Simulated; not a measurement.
# PtSbMn, PBE: a self-consistent calculation at fixed positions

Program: an electronic-structure code (development build), plane waves with its own PAW datasets. The cell is strained, with displaced atoms. It was generated, and needn't be a real material.

## Input

Lengths are in Å, energies in eV and positions fractional. Keys for the starting density, mixing and convergence are left out.

```yaml
crystal:
  lattice:
    - [-0.003876, 3.180878, 3.108381]
    - [3.115267, -0.010892, 3.115397]
    - [3.076303, 3.14893, 0.028072]
  atoms:
    - { symbol: Pt, position: [0.277882, 0.241242, 0.239297] }
    - { symbol: Sb, position: [0.046418, 0.006858, 0.943034] }
    - { symbol: Mn, position: [0.489966, 0.497073, 0.529831] }
kpoints:
  mp_grid: { grid: [5, 5, 5], shift: [0.5, 0.0, 0.0] }
magnetization:
  spin_polarized: false
scf:
  occupations: { method: fermi_dirac }
  lower_state_search: "off"
hamiltonian:
  pseudopotentials: { kind: paw }
  xc: pbe
basis:
  ecutwfc: 420
```

## Result

- Free energy: -22905.1359 eV per cell, -7635.0453 eV per atom (its zero depends on the PAW datasets)
- Energy extrapolated to zero smearing: -22904.9874 eV per cell
- Valence electrons: 48
- k-points at the start of the run: 63
- Spin: not polarised

Electrons near each atom are the smooth valence density's integral over a sphere (radii in Å: Pt 1.40, Sb 1.40, Mn 1.40). The spheres may overlap, only waves up to 11 Å⁻¹ are summed, and the values aren't ionic charges.

| Atom | Electrons |
|---|---|
| Pt 1 | 17.15 |
| Sb 2 | 13.19 |
| Mn 3 | 14.27 |

Long-wave Fourier components of the smooth valence density, as its integral over the cell times exp(-iG·r), in electrons:

| h k l | d, Å | Re | Im |
|---|---|---|---|
| 0 1 0 | 3.626 | -0.66 | -13.2 |
| 1 0 0 | 3.615 | -3.95 | -16.0 |
| 1 1 1 | 3.610 | -0.62 | 14.0 |
| 0 0 1 | 3.566 | -0.99 | -6.78 |
| 1 0 1 | 3.170 | 8.53 | 0.51 |
| 1 1 0 | 3.098 | 8.03 | -0.76 |
| 0 1 1 | 3.097 | 7.97 | -0.37 |
| 1 -1 0 | 2.231 | 22.1 | -2.98 |
| 2 1 1 | 2.223 | 22.0 | -3.81 |
| 0 1 -1 | 2.208 | 21.5 | -0.93 |
| 1 2 1 | 2.203 | 22.2 | -0.84 |
| 1 1 2 | 2.200 | 21.3 | 0.13 |
| 1 0 -1 | 2.178 | 20.1 | -3.60 |
| 2 0 1 | 1.912 | -0.14 | 4.69 |

This state isn't known to be the ground state.
